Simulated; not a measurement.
# H6CsBe2, r2SCAN: a self-consistent calculation at fixed positions

Program: an electronic-structure code (development build), plane waves with its own PAW datasets. The cell is a crystal's, with a point defect. It was generated, and needn't be a real material.

## Input

Lengths are in Å, energies in eV and positions fractional. Keys for the starting density, mixing and convergence are left out.

```yaml
crystal:
  lattice:
    - [5.274163, 0.006347, -0.013455]
    - [0.007392, 6.130923, 0.00094]
    - [-2.524236, -0.001832, 7.737362]
  atoms:
    - { symbol: H, position: [0.900668, 0.242224, 0.635444] }
    - { symbol: H, position: [0.068096, 0.754702, 0.355878] }
    - { symbol: Cs, position: [0.819765, 0.246534, 0.239257] }
    - { symbol: H, position: [0.738174, 0.446298, 0.863168] }
    - { symbol: H, position: [0.320027, 0.992396, 0.169803] }
    - { symbol: H, position: [0.306647, 0.551986, 0.175715] }
    - { symbol: H, position: [0.686991, 0.073216, 0.835846] }
    - { symbol: Be, position: [0.769784, 0.278331, 0.752228] }
    - { symbol: Be, position: [0.248527, 0.757708, 0.227151] }
kpoints:
  mp_grid: { grid: [4, 3, 3], shift: [0.5, 0.5, 0.5] }
magnetization:
  spin_polarized: false
scf:
  occupations: { method: fermi_dirac, width: 0.0512 }
  lower_state_search: "off"
hamiltonian:
  pseudopotentials: { kind: paw }
  xc: r2scan
total_charge: 2
basis:
  ecutwfc: 500
```

## Result

- Free energy: -5956.1699 eV per cell, -661.7967 eV per atom (its zero depends on the PAW datasets)
- Energy extrapolated to zero smearing: -5956.1130 eV per cell
- Valence electrons: 17
- k-points at the start of the run: 18
- Spin: not polarised

Electrons near each atom are the smooth valence density's integral over a sphere (radii in Å: H 0.66, Cs 1.40, Be 1.31). The spheres may overlap, only waves up to 11 Å⁻¹ are summed, and the values aren't ionic charges.

| Atom | Electrons |
|---|---|
| H 1 | 0.64 |
| H 2 | 0.49 |
| Cs 3 | 6.62 |
| H 4 | 0.58 |
| H 5 | 0.55 |
| H 6 | 0.63 |
| H 7 | 0.44 |
| Be 8 | 1.83 |
| Be 9 | 1.64 |

Long-wave Fourier components of the smooth valence density, as its integral over the cell times exp(-iG·r), in electrons:

| h k l | d, Å | Re | Im |
|---|---|---|---|
| 0 0 1 | 7.731 | 1.46 | -7.40 |
| 0 1 0 | 6.131 | 0.00 | -6.93 |
| 1 0 0 | 5.010 | 3.09 | 5.20 |
| 1 0 -1 | 4.973 | -1.12 | 2.23 |
| 0 1 1 | 4.804 | -1.85 | -0.68 |
| 0 1 -1 | 4.803 | 1.33 | -0.11 |
| 1 1 0 | 3.884 | 7.19 | -2.17 |
| 1 -1 0 | 3.875 | -7.37 | 1.85 |
| 1 1 -1 | 3.866 | 1.00 | 3.50 |
| 0 0 2 | 3.865 | -7.63 | -0.90 |
| 1 -1 -1 | 3.858 | -1.70 | -3.80 |
| 1 0 1 | 3.708 | -1.73 | -1.28 |
| 1 0 -2 | 3.664 | -0.39 | -3.09 |
| 0 1 2 | 3.270 | -1.03 | 3.03 |

This state isn't known to be the ground state.
